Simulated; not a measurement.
# VCs2, r2SCAN: a self-consistent calculation at fixed positions

Program: an electronic-structure code (development build), plane waves with its own PAW datasets. The cell is a known structure type with other elements put in, then strained and with its atoms displaced. It was generated, and needn't be a real material.

## Input

Lengths are in Å, energies in eV and positions fractional. Keys for the starting density, mixing and convergence are left out.

```yaml
crystal:
  lattice:
    - [4.232989, -0.063688, 0.000577]
    - [-2.17165, 3.799478, 0.018594]
    - [0.037681, -2.477305, 6.868194]
  atoms:
    - { symbol: V, position: [0.01541, 0.037224, 0.010745] }
    - { symbol: Cs, position: [0.217924, 0.491049, 0.744561] }
    - { symbol: Cs, position: [0.741095, 0.548688, 0.283207] }
kpoints:
  mp_grid: { grid: [5, 5, 3], shift: [0.5, 0.0, 0.5] }
magnetization:
  spin_polarized: false
scf:
  occupations: { method: fermi_dirac }
  lower_state_search: "off"
hamiltonian:
  pseudopotentials: { kind: paw }
  xc: r2scan
basis:
  ecutwfc: 500
```

## Result

- Free energy: -14282.2877 eV per cell, -4760.7626 eV per atom (its zero depends on the PAW datasets)
- Energy extrapolated to zero smearing: -14282.1991 eV per cell
- Valence electrons: 31
- k-points at the start of the run: 38
- Spin: not polarised

Electrons near each atom are the smooth valence density's integral over a sphere (radii in Å: V 1.40, Cs 1.40). The spheres may overlap, only waves up to 11 Å⁻¹ are summed, and the values aren't ionic charges.

| Atom | Electrons |
|---|---|
| V 1 | 11.87 |
| Cs 2 | 6.75 |
| Cs 3 | 6.74 |

Long-wave Fourier components of the smooth valence density, as its integral over the cell times exp(-iG·r), in electrons:

| h k l | d, Å | Re | Im |
|---|---|---|---|
| 0 0 1 | 6.880 | 10.2 | -0.66 |
| 0 1 -1 | 3.699 | 8.92 | -1.57 |
| 1 -1 0 | 3.680 | 10.3 | 1.52 |
| 1 0 0 | 3.591 | 9.93 | -0.84 |
| 0 1 0 | 3.550 | 1.35 | -1.20 |
| 1 -1 1 | 3.509 | 1.57 | -0.65 |
| 0 0 2 | 3.440 | 1.84 | 0.04 |
| 1 0 -1 | 3.430 | 1.80 | -1.88 |
| 1 -1 -1 | 3.033 | 13.5 | 3.61 |
| 0 1 -2 | 3.028 | 14.2 | -0.53 |
| 1 0 1 | 2.984 | 13.7 | -1.12 |
| 0 1 1 | 2.796 | 9.11 | -2.68 |
| 1 -1 2 | 2.764 | 8.61 | 0.08 |
| 1 0 -2 | 2.725 | 8.63 | 0.58 |

This state isn't known to be the ground state.
